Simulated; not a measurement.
# Gd3Cu3Ge3, a composed functional: a self-consistent calculation at fixed positions

Program: an electronic-structure code (development build), plane waves with its own PAW datasets. The cell is a known structure type with other elements put in, at an estimated volume. It was generated, and needn't be a real material.

## Input

Lengths are in Å, energies in eV and positions fractional. Keys for the starting density, mixing and convergence are left out.

```yaml
crystal:
  lattice:
    - [6.833498, 0.0, 0.0]
    - [-3.416749, 5.917985, 0.0]
    - [0.0, 0.0, 4.037976]
  atoms:
    - { symbol: Gd, position: [0.41674, 0.0, 0.0] }
    - { symbol: Gd, position: [0.58326, 0.58326, 0.0] }
    - { symbol: Gd, position: [0.0, 0.41674, 0.0] }
    - { symbol: Cu, position: [0.75131, 0.0, 0.5] }
    - { symbol: Cu, position: [0.24869, 0.24869, 0.5] }
    - { symbol: Cu, position: [0.0, 0.75131, 0.5] }
    - { symbol: Ge, position: [0.6667, 0.3333, 0.5] }
    - { symbol: Ge, position: [0.3333, 0.6667, 0.5] }
    - { symbol: Ge, position: [0.0, 0.0, 0.0] }
kpoints:
  mp_grid: { grid: [3, 3, 5], shift: [0.0, 0.0, 0.5] }
magnetization:
  spin_polarized: false
scf:
  occupations: { method: fermi_dirac, width: 0.0124 }
  lower_state_search: "off"
hamiltonian:
  pseudopotentials: { kind: paw }
  xc: { exchange: { pbe: 0.26, b88: 0.74 }, correlation: pbesol }
basis:
  ecutwfc: 420
```

## Result

- Free energy: -60917.9980 eV per cell, -6768.6664 eV per atom (its zero depends on the PAW datasets)
- Energy extrapolated to zero smearing: -60917.9858 eV per cell
- Valence electrons: 153
- k-points at the start of the run: 12
- Spin: not polarised

Electrons near each atom are the smooth valence density's integral over a sphere (radii in Å: Gd 1.40, Cu 1.40, Ge 1.40). The spheres may overlap, only waves up to 11 Å⁻¹ are summed, and the values aren't ionic charges.

| Atom | Electrons |
|---|---|
| Gd 1 | 15.98 |
| Gd 2 | 15.98 |
| Gd 3 | 15.98 |
| Cu 4 | 18.55 |
| Cu 5 | 18.55 |
| Cu 6 | 18.55 |
| Ge 7 | 13.27 |
| Ge 8 | 13.27 |
| Ge 9 | 13.16 |

Long-wave Fourier components of the smooth valence density, as the integral over the cell of the density times exp(-iG·r), in electrons:

| h k l | d, Å | Re | Im |
|---|---|---|---|
| 1 0 0 | 5.918 | 6.66 | 0.00 |
| 0 1 0 | 5.918 | 6.66 | 0.00 |
| 1 -1 0 | 5.918 | 6.66 | 0.00 |
| 0 0 1 | 4.038 | -21.0 | 0.00 |
| 1 1 0 | 3.417 | 1.87 | 8.76 |
| 2 -1 0 | 3.417 | 1.87 | -8.75 |
| 1 -2 0 | 3.417 | 1.87 | 8.75 |
| 1 0 1 | 3.336 | -3.27 | -0.02 |
| 1 0 -1 | 3.336 | -3.27 | -0.02 |
| 0 1 1 | 3.336 | -3.27 | -0.02 |
| 0 1 -1 | 3.336 | -3.27 | -0.02 |
| 1 -1 1 | 3.336 | -3.27 | 0.00 |
| 1 -1 -1 | 3.336 | -3.27 | 0.00 |
| 2 0 0 | 2.959 | 6.20 | 0.00 |

A later search on this cell and these settings reached a lower state, so the state above isn't the ground state. Spin polarisation was switched off, and a magnetic state may lie much lower.
